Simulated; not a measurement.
# Ag3Ca3As3, a composed functional: a self-consistent calculation at fixed positions

Program: an electronic-structure code (development build), plane waves with its own PAW datasets. The cell is strained, with displaced atoms. It was generated, and needn't be a real material.

## Input

Lengths are in Å, energies in eV and positions fractional. Keys for the starting density, mixing and convergence are left out.

```yaml
crystal:
  lattice:
    - [7.466735, 0.057737, -0.031327]
    - [-3.683366, 6.363383, 0.283649]
    - [-0.018569, 0.183415, 4.338451]
  atoms:
    - { symbol: Ag, position: [0.262719, 0.036737, 0.974087] }
    - { symbol: Ag, position: [0.74016, 0.735154, 0.02736] }
    - { symbol: Ag, position: [0.011043, 0.243921, 0.014339] }
    - { symbol: Ca, position: [0.600412, 0.02682, 0.532904] }
    - { symbol: Ca, position: [0.399021, 0.377641, 0.459473] }
    - { symbol: Ca, position: [0.979354, 0.576059, 0.513061] }
    - { symbol: As, position: [0.306293, 0.643466, 0.051715] }
    - { symbol: As, position: [0.682736, 0.340426, 0.016009] }
    - { symbol: As, position: [0.010413, 0.94147, 0.487237] }
kpoints:
  mp_grid: { grid: [3, 3, 4], shift: [0.5, 0.0, 0.0] }
magnetization:
  spin_polarized: false
scf:
  occupations: { method: fermi_dirac }
  lower_state_search: "off"
hamiltonian:
  pseudopotentials: { kind: paw }
  xc: { exchange: r2scan, correlation: pbe }
basis:
  ecutwfc: 500
```

## Result

- Free energy: -42874.6583 eV per cell, -4763.8509 eV per atom (its zero depends on the PAW datasets)
- Energy extrapolated to zero smearing: -42874.6567 eV per cell
- Valence electrons: 132
- k-points at the start of the run: 19
- Spin: not polarised

Electrons near each atom are the smooth valence density's integral over a sphere (radii in Å: Ag 1.40, Ca 1.40, As 1.40). The spheres may overlap, only waves up to 11 Å⁻¹ are summed, and the values aren't ionic charges.

| Atom | Electrons |
|---|---|
| Ag 1 | 18.06 |
| Ag 2 | 18.00 |
| Ag 3 | 18.01 |
| Ca 4 | 8.34 |
| Ca 5 | 8.43 |
| Ca 6 | 8.54 |
| As 7 | 14.07 |
| As 8 | 14.20 |
| As 9 | 14.16 |

Long-wave Fourier components of the smooth valence density, as the integral over the cell of the density times exp(-iG·r), in electrons:

| h k l | d, Å | Re | Im |
|---|---|---|---|
| 1 0 0 | 6.488 | 12.8 | -1.44 |
| 1 -1 0 | 6.398 | 13.3 | -8.11 |
| 0 1 0 | 6.375 | 7.40 | -3.22 |
| 0 0 1 | 4.327 | 36.4 | -7.44 |
| 2 -1 0 | 3.733 | 12.9 | 9.16 |
| 0 1 1 | 3.729 | -3.69 | 0.29 |
| 1 1 0 | 3.719 | 4.58 | -11.7 |
| 1 -1 -1 | 3.671 | -4.43 | 9.83 |
| 1 -2 0 | 3.668 | 13.0 | -22.4 |
| 1 0 1 | 3.659 | -3.46 | -0.57 |
| 1 0 -1 | 3.544 | -4.25 | -1.12 |
| 1 -1 1 | 3.503 | 5.00 | 2.17 |
| 0 1 -1 | 3.448 | -8.86 | -12.3 |
| 2 0 0 | 3.244 | -8.57 | -2.23 |

This state isn't known to be the ground state.
